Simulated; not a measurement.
# N2Ag2O2C2, LDA with spin-orbit coupling: a self-consistent calculation at fixed positions

Program: an electronic-structure code (development build), plane waves with its own PAW datasets. The cell matches entry 2310529 of the Crystallography Open Database, at 1.048 times its volume per atom.

## Input

Lengths are in Å, energies in eV and positions fractional. Keys for the starting density, mixing and convergence are left out.

```yaml
crystal:
  lattice:
    - [5.559725, 0.0, 0.0]
    - [0.0, 6.472971, 0.0]
    - [0.0, 0.0, 3.47013]
  atoms:
    - { symbol: "N", position: [0.7865, 0.25, 0.2211] }
    - { symbol: "N", position: [0.2135, 0.75, 0.7789] }
    - { symbol: Ag, position: [0.0, 0.0, 0.0] }
    - { symbol: Ag, position: [0.0, 0.5, 0.0] }
    - { symbol: O, position: [0.3772, 0.25, 0.4415] }
    - { symbol: O, position: [0.6228, 0.75, 0.5585] }
    - { symbol: C, position: [0.5792, 0.25, 0.3259] }
    - { symbol: C, position: [0.4208, 0.75, 0.6741] }
kpoints:
  mp_grid: { grid: [3, 3, 5], shift: [0.5, 0.0, 0.0] }
magnetization:
  noncollinear: true
  spin_orbit: true
scf:
  occupations: { method: gaussian, width: 0.0339 }
hamiltonian:
  pseudopotentials: { kind: paw_fr }
  xc: lda
basis:
  ecutwfc: 420
```

## Result

- Free energy: -17260.8090 eV per cell, -2157.6011 eV per atom (its zero depends on the PAW datasets)
- Energy extrapolated to zero smearing: -17260.8090 eV per cell
- Valence electrons: 68
- k-points at the start of the run: 16
- Spin: spinor wavefunctions, with every site's spin moment under 0.01 μB

Electrons near each atom are the smooth valence density's integral over a sphere (radii in Å: N 1.02, Ag 1.40, O 0.95, C 1.06). The spheres may overlap, only waves up to 11 Å⁻¹ are summed, and the values aren't ionic charges.

| Atom | Electrons |
|---|---|
| N 1 | 5.33 |
| N 2 | 5.33 |
| Ag 3 | 17.98 |
| Ag 4 | 17.98 |
| O 5 | 5.94 |
| O 6 | 5.94 |
| C 7 | 5.53 |
| C 8 | 5.53 |

Long-wave Fourier components of the smooth valence density, as its integral over the cell times exp(-iG·r), in electrons:

| h k l | d, Å | Re | Im |
|---|---|---|---|
| 1 0 0 | 5.560 | 21.8 | 0.00 |
| 1 1 0 | 4.218 | 3.53 | 0.00 |
| 1 -1 0 | 4.218 | -3.53 | 0.00 |
| 0 0 1 | 3.470 | 17.9 | 0.00 |
| 0 2 0 | 3.236 | 5.59 | 0.00 |
| 0 1 1 | 3.058 | -13.7 | 0.00 |
| 0 1 -1 | 3.058 | 13.7 | 0.00 |
| 1 0 1 | 2.944 | 38.5 | 0.00 |
| 1 0 -1 | 2.944 | 26.6 | 0.00 |
| 1 2 0 | 2.797 | 32.0 | 0.00 |
| 1 -2 0 | 2.797 | 32.0 | 0.00 |
| 2 0 0 | 2.780 | 20.2 | 0.00 |
| 1 1 1 | 2.680 | 9.11 | 0.00 |
| 1 1 -1 | 2.680 | 1.96 | 0.00 |

This state isn't known to be the ground state.
